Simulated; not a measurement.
# I2InRhO6, LDA: a self-consistent calculation at fixed positions

Program: an electronic-structure code (development build), plane waves with its own PAW datasets. The cell is a known structure type with other elements put in, then strained and with its atoms displaced. It was generated, and needn't be a real material.

## Input

Lengths are in Å, energies in eV and positions fractional. Keys for the starting density, mixing and convergence are left out.

```yaml
crystal:
  lattice:
    - [0.026159, 4.206208, 4.22922]
    - [4.211285, 0.020914, 4.234464]
    - [4.201138, 4.201306, 0.031061]
  atoms:
    - { symbol: I, position: [0.306972, 0.25106, 0.196107] }
    - { symbol: I, position: [0.745521, 0.766986, 0.753962] }
    - { symbol: In, position: [0.992125, 0.978583, 0.024524] }
    - { symbol: Rh, position: [0.508054, 0.522908, 0.494666] }
    - { symbol: O, position: [0.729305, 0.270888, 0.286147] }
    - { symbol: O, position: [0.23378, 0.786196, 0.222249] }
    - { symbol: O, position: [0.318966, 0.716292, 0.733254] }
    - { symbol: O, position: [0.736252, 0.221893, 0.779488] }
    - { symbol: O, position: [0.274332, 0.180562, 0.807722] }
    - { symbol: O, position: [0.74603, 0.723226, 0.242355] }
kpoints:
  mp_grid: { grid: [4, 4, 4], shift: [0.5, 0.0, 0.0] }
magnetization:
  spin_polarized: false
scf:
  occupations: { method: cold, width: 0.0243 }
  lower_state_search: "off"
hamiltonian:
  pseudopotentials: { kind: paw }
  xc: lda
basis:
  ecutwfc: 420
```

## Result

- Free energy: -29763.5893 eV per cell, -2976.3589 eV per atom (its zero depends on the PAW datasets)
- Energy extrapolated to zero smearing: -29763.5891 eV per cell
- Valence electrons: 100
- k-points at the start of the run: 32
- Spin: not polarised

Electrons near each atom are the smooth valence density's integral over a sphere (radii in Å: I 1.40, In 1.40, Rh 1.40, O 0.95). The spheres may overlap, only waves up to 11 Å⁻¹ are summed, and the values aren't ionic charges.

| Atom | Electrons |
|---|---|
| I 1 | 14.72 |
| I 2 | 14.71 |
| In 3 | 11.99 |
| Rh 4 | 16.73 |
| O 5 | 5.47 |
| O 6 | 5.55 |
| O 7 | 5.55 |
| O 8 | 5.46 |
| O 9 | 5.42 |
| O 10 | 5.56 |

Long-wave Fourier components of the smooth valence density, as its integral over the cell times exp(-iG·r), in electrons:

| h k l | d, Å | Re | Im |
|---|---|---|---|
| 1 1 1 | 4.881 | -7.00 | 2.44 |
| 0 1 0 | 4.848 | -0.60 | 3.57 |
| 1 0 0 | 4.840 | -12.5 | 2.53 |
| 0 0 1 | 4.833 | 3.27 | -1.56 |
| 1 1 0 | 4.216 | 8.00 | 1.77 |
| 1 0 1 | 4.193 | 6.70 | -6.22 |
| 0 1 1 | 4.193 | 8.70 | -2.67 |
| 1 2 1 | 2.986 | 28.8 | -6.14 |
| 2 1 1 | 2.982 | 27.5 | -10.3 |
| 1 1 2 | 2.971 | 28.1 | 0.39 |
| 0 1 -1 | 2.964 | 29.5 | -6.47 |
| 1 0 -1 | 2.960 | 27.2 | -4.45 |
| 1 -1 0 | 2.959 | 28.4 | -4.29 |
| 2 2 1 | 2.551 | -4.18 | 4.90 |

This state isn't known to be the ground state.
